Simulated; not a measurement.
# B2LiCa4N6, PBE: a self-consistent calculation at fixed positions

Program: an electronic-structure code (development build), plane waves with its own PAW datasets. The cell is a crystal's, with a point defect. It was generated, and needn't be a real material.

## Input

Lengths are in Å, energies in eV and positions fractional. Keys for the starting density, mixing and convergence are left out.

```yaml
crystal:
  lattice:
    - [-3.324813, 3.263102, 3.234159]
    - [3.417536, -3.517433, 3.581213]
    - [3.413292, 3.605912, -3.488489]
  atoms:
    - { symbol: B, position: [0.001737, 0.506409, 0.505579] }
    - { symbol: B, position: [0.500815, 0.507328, 0.995278] }
    - { symbol: Li, position: [0.002504, 0.008603, 0.001535] }
    - { symbol: Ca, position: [0.497452, 0.499735, 0.495937] }
    - { symbol: Ca, position: [0.501701, 0.990513, 0.000768] }
    - { symbol: Ca, position: [0.024178, 0.010701, 0.519165] }
    - { symbol: Ca, position: [0.00322, 0.493334, 0.011385] }
    - { symbol: "N", position: [0.008761, 0.309898, 0.309705] }
    - { symbol: "N", position: [0.293238, 0.993305, 0.300179] }
    - { symbol: "N", position: [0.001091, 0.701761, 0.688628] }
    - { symbol: "N", position: [0.707676, 0.989461, 0.690905] }
    - { symbol: "N", position: [0.309892, 0.312262, 0.970257] }
    - { symbol: "N", position: [0.687307, 0.67895, 0.998777] }
kpoints:
  mp_grid: { grid: [4, 4, 4], shift: [0.5, 0.0, 0.0] }
magnetization:
  spin_polarized: false
scf:
  occupations: { method: gaussian, width: 0.2125 }
  lower_state_search: "off"
hamiltonian:
  pseudopotentials: { kind: paw }
  xc: pbe
basis:
  ecutwfc: 420
```

## Result

- Free energy: -10094.3570 eV per cell, -776.4890 eV per atom (its zero depends on the PAW datasets)
- Energy extrapolated to zero smearing: -10094.2983 eV per cell
- Valence electrons: 79
- k-points at the start of the run: 32
- Spin: not polarised

Electrons near each atom are the smooth valence density's integral over a sphere (radii in Å: B 1.15, Li 1.40, Ca 1.40, N 1.02). The spheres may overlap, only waves up to 11 Å⁻¹ are summed, and the values aren't ionic charges.

| Atom | Electrons |
|---|---|
| B 1 | 4.57 |
| B 2 | 5.46 |
| Li 3 | 3.64 |
| Ca 4 | 8.71 |
| Ca 5 | 8.68 |
| Ca 6 | 8.77 |
| Ca 7 | 8.66 |
| N 8 | 5.13 |
| N 9 | 4.53 |
| N 10 | 5.20 |
| N 11 | 4.53 |
| N 12 | 5.31 |
| N 13 | 5.32 |

Long-wave Fourier components of the smooth valence density, as its integral over the cell times exp(-iG·r), in electrons:

| h k l | d, Å | Re | Im |
|---|---|---|---|
| 0 1 -1 | 5.018 | 4.15 | -1.08 |
| 0 0 1 | 4.904 | 5.06 | 1.03 |
| 0 1 0 | 4.888 | 0.44 | 0.15 |
| 1 -1 0 | 4.772 | 6.39 | 0.55 |
| 1 0 -1 | 4.750 | -0.14 | 0.82 |
| 1 0 0 | 4.656 | 5.46 | -1.68 |
| 1 -1 1 | 3.426 | -10.5 | 3.40 |
| 1 -1 -1 | 3.413 | -10.7 | -1.14 |
| 1 1 -1 | 3.400 | -9.54 | -0.62 |
| 0 1 -2 | 2.878 | -12.5 | 1.41 |
| 0 2 -1 | 2.868 | -6.53 | 1.63 |
| 1 -2 1 | 2.852 | -11.5 | 0.88 |
| 1 1 -2 | 2.838 | -7.01 | -0.71 |
| 1 -2 0 | 2.824 | -8.12 | 0.25 |

This state isn't known to be the ground state.
